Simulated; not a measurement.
# F6CrCs2, r2SCAN: a self-consistent calculation at fixed positions

Program: an electronic-structure code (development build), plane waves with its own PAW datasets. The cell is strained, with displaced atoms. It was generated, and needn't be a real material.

## Input

Lengths are in Å, energies in eV and positions fractional. Keys for the starting density, mixing and convergence are left out.

```yaml
crystal:
  lattice:
    - [-0.006974, 4.487565, 4.470268]
    - [4.501488, -0.024082, 4.487377]
    - [4.495726, 4.498911, -0.01832]
  atoms:
    - { symbol: F, position: [0.825109, 0.176326, 0.185248] }
    - { symbol: F, position: [0.187461, 0.814912, 0.201063] }
    - { symbol: F, position: [0.18259, 0.801027, 0.823187] }
    - { symbol: F, position: [0.801865, 0.206403, 0.797408] }
    - { symbol: F, position: [0.184532, 0.191036, 0.809915] }
    - { symbol: F, position: [0.827343, 0.815678, 0.188687] }
    - { symbol: Cr, position: [0.004668, 0.004619, 0.987744] }
    - { symbol: Cs, position: [0.262029, 0.252469, 0.254866] }
    - { symbol: Cs, position: [0.754896, 0.734167, 0.753653] }
kpoints:
  mp_grid: { grid: [4, 4, 4], shift: [0.0, 0.0, 0.0] }
magnetization:
  spin_polarized: false
scf:
  occupations: { method: tetrahedron }
  lower_state_search: "off"
hamiltonian:
  pseudopotentials: { kind: paw }
  xc: r2scan
basis:
  ecutwfc: 500
```

## Result

- Free energy: -19619.2622 eV per cell, -2179.9180 eV per atom (its zero depends on the PAW datasets)
- Valence electrons: 74
- k-points at the start of the run: 36
- Spin: not polarised

Electrons near each atom are the smooth valence density's integral over a sphere (radii in Å: F 0.96, Cr 1.40, Cs 1.40). The spheres may overlap, only waves up to 11 Å⁻¹ are summed, and the values aren't ionic charges.

| Atom | Electrons |
|---|---|
| F 1 | 6.86 |
| F 2 | 6.79 |
| F 3 | 6.85 |
| F 4 | 6.79 |
| F 5 | 6.86 |
| F 6 | 6.87 |
| Cr 7 | 18.10 |
| Cs 8 | 6.68 |
| Cs 9 | 6.68 |

Long-wave Fourier components of the smooth valence density, as its integral over the cell times exp(-iG·r), in electrons:

| h k l | d, Å | Re | Im |
|---|---|---|---|
| 0 1 0 | 5.212 | 25.3 | -0.40 |
| 0 0 1 | 5.204 | 25.9 | 0.75 |
| 1 0 0 | 5.186 | 27.3 | -0.51 |
| 1 1 1 | 5.175 | 27.4 | -0.17 |
| 1 0 1 | 4.505 | 15.8 | -0.08 |
| 0 1 1 | 4.502 | 17.5 | -1.03 |
| 1 1 0 | 4.488 | 17.7 | 0.14 |
| 0 1 -1 | 3.192 | 10.2 | 1.44 |
| 1 -1 0 | 3.189 | 11.2 | -0.98 |
| 1 1 2 | 3.180 | 10.3 | 0.17 |
| 1 0 -1 | 3.179 | 12.6 | -0.55 |
| 1 2 1 | 3.178 | 11.9 | -1.35 |
| 2 1 1 | 3.167 | 11.5 | -0.15 |
| 1 -1 1 | 2.724 | 7.30 | -0.81 |

This state isn't known to be the ground state.
